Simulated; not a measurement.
# NOH2, r2SCAN: a self-consistent calculation at fixed positions

Program: an electronic-structure code (development build), plane waves with its own PAW datasets. The system is an isolated atom, molecule or cluster in a periodic box.

## Input

Lengths are in Å, energies in eV and positions fractional. Keys for the starting density, mixing and convergence are left out.

```yaml
crystal:
  lattice:
    - [10.853409, 0.0, 0.0]
    - [0.0, 9.700381, 0.0]
    - [0.0, 0.0, 9.730165]
  atoms:
    - { symbol: "N", position: [0.555195874, 0.533262514, 0.505748929], spin: 1.0 }
    - { symbol: O, position: [0.445407764, 0.465538095, 0.509852535] }
    - { symbol: H, position: [0.616317739, 0.465509327, 0.461970007] }
    - { symbol: H, position: [0.383682261, 0.534490673, 0.538029993] }
kpoints:
  mp_grid: { grid: [1, 1, 1], shift: [0.0, 0.0, 0.0] }
magnetization:
  spin_polarized: true
scf:
  occupations: { method: cold, width: 0.0118 }
hamiltonian:
  pseudopotentials: { kind: paw }
  xc: r2scan
basis:
  ecutwfc: 500
```

## Result

- Free energy: -982.1198 eV per cell, -245.5299 eV per atom (its zero depends on the PAW datasets)
- Energy extrapolated to zero smearing: -982.1198 eV per cell
- Valence electrons: 13
- k-points at the start of the run: 1
- Spin: collinear
- Total spin moment of the cell: about 1.0 μB

Electrons near each atom are the smooth valence density's integral over a sphere (radii in Å: N 1.02, O 0.95, H 0.66). The spheres may overlap, only waves up to 11 Å⁻¹ are summed, and the values aren't ionic charges. The spin moments are the program's own, from other spheres that don't overlap.

| Atom | Electrons | Spin moment, μB |
|---|---|---|
| N 1 | 5.19 | 0.23 |
| O 2 | 5.97 | 0.09 |
| H 3 | 0.96 | -0.01 |
| H 4 | 1.01 | 0.00 |

Long-wave Fourier components of the smooth valence density, as its integral over the cell times exp(-iG·r), in electrons:

| h k l | d, Å | Re | Im |
|---|---|---|---|
| 1 0 0 | 10.853 | -11.6 | -0.25 |
| 0 0 1 | 9.730 | -12.4 | 0.55 |
| 0 1 0 | 9.700 | -12.1 | -0.24 |
| 1 0 1 | 7.245 | 11.3 | -0.25 |
| 1 0 -1 | 7.245 | 10.8 | 0.76 |
| 1 1 0 | 7.233 | 10.2 | 0.48 |
| 1 -1 0 | 7.233 | 11.5 | 0.04 |
| 0 1 1 | 6.870 | 11.6 | -0.27 |
| 0 1 -1 | 6.870 | 11.6 | 0.75 |
| 1 1 1 | 5.805 | -9.95 | -0.07 |
| 1 1 -1 | 5.805 | -9.52 | -0.90 |
| 1 -1 1 | 5.805 | -11.2 | 0.47 |
| 1 -1 -1 | 5.805 | -10.7 | -0.56 |
| 2 0 0 | 5.427 | 7.96 | 0.54 |

This state isn't known to be the ground state.
